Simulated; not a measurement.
# O6TiRuB2, PBE +U: a self-consistent calculation at fixed positions

Program: an electronic-structure code (development build), plane waves with its own PAW datasets. The cell is a crystal's, with a point defect. It was generated, and needn't be a real material.

## Input

Lengths are in Å, energies in eV and positions fractional. Keys for the starting density, mixing and convergence are left out.

```yaml
crystal:
  lattice:
    - [2.307667, 4.118649, 0.062127]
    - [-2.359844, 4.148773, 0.044835]
    - [0.035835, -2.689941, 4.939293]
  atoms:
    - { symbol: O, position: [0.919994, 0.261254, 0.748315] }
    - { symbol: O, position: [0.529648, 0.955886, 0.75618] }
    - { symbol: O, position: [0.221836, 0.558919, 0.731872] }
    - { symbol: O, position: [0.040373, 0.794261, 0.247488] }
    - { symbol: O, position: [0.429937, 0.029227, 0.243333] }
    - { symbol: O, position: [0.761389, 0.478794, 0.261266] }
    - { symbol: Ti, position: [0.9994, 0.996749, 0.981841] }
    - { symbol: Ru, position: [0.508582, 0.484495, 0.501443] }
    - { symbol: B, position: [0.262846, 0.246543, 0.733214] }
    - { symbol: B, position: [0.741929, 0.771294, 0.263924] }
kpoints:
  mp_grid: { grid: [5, 5, 4], shift: [0.0, 0.5, 0.5] }
magnetization:
  spin_polarized: true
scf:
  occupations: { method: cold, width: 0.1181 }
hamiltonian:
  pseudopotentials: { kind: paw }
  xc: pbe
  hubbard:
    projectors: all-electron-ortho-atomic
    sites: [{ species: Ti, l: d, u_eff: 4.02 }]
total_charge: -2
basis:
  ecutwfc: 420
```

## Result

- Free energy: -12073.7009 eV per cell, -1207.3701 eV per atom (its zero depends on the PAW datasets)
- Energy extrapolated to zero smearing: -12073.7009 eV per cell
- Valence electrons: 72
- k-points at the start of the run: 50
- Spin: collinear
- Total spin moment of the cell: about 2.0 μB

Electrons near each atom are the smooth valence density's integral over a sphere (radii in Å: O 0.95, Ti 1.40, Ru 1.40, B 1.15). The spheres may overlap, only waves up to 11 Å⁻¹ are summed, and the values aren't ionic charges. The spin moments are the program's own, from other spheres that don't overlap.

| Atom | Electrons | Spin moment, μB |
|---|---|---|
| O 1 | 5.89 | -0.01 |
| O 2 | 5.99 | 0.00 |
| O 3 | 5.97 | 0.00 |
| O 4 | 5.87 | -0.01 |
| O 5 | 6.00 | 0.00 |
| O 6 | 5.98 | 0.00 |
| Ti 7 | 11.85 | 1.23 |
| Ru 8 | 15.67 | 0.06 |
| B 9 | 4.87 | 0.01 |
| B 10 | 5.27 | 0.01 |

Eigenvalues of the Hubbard occupation matrices (spin up; spin down):

- Ti 7 3d: 0.09 0.15 0.18 0.94 0.95; 0.04 0.04 0.07 0.14 0.17

Long-wave Fourier components of the smooth valence density, as its integral over the cell times exp(-iG·r), in electrons:

| h k l | d, Å | Re | Im |
|---|---|---|---|
| 0 0 1 | 4.974 | -4.35 | 1.12 |
| 1 1 -1 | 3.956 | -1.44 | -1.68 |
| 0 1 0 | 3.948 | -1.51 | 0.47 |
| 1 0 0 | 3.920 | -2.13 | 0.69 |
| 1 1 0 | 3.656 | 12.7 | -1.14 |
| 0 1 -1 | 3.575 | 12.6 | 2.07 |
| 1 0 -1 | 3.525 | 12.7 | -0.91 |
| 1 0 1 | 2.768 | 20.3 | 0.08 |
| 0 1 1 | 2.764 | 23.4 | 0.36 |
| 1 1 -2 | 2.733 | 19.5 | 0.99 |
| 0 0 2 | 2.487 | -10.8 | 0.73 |
| 1 1 1 | 2.450 | -3.33 | 0.55 |
| 0 1 -2 | 2.403 | -2.72 | -3.44 |
| 1 2 -1 | 2.386 | 3.05 | 2.62 |

This state isn't known to be the ground state.
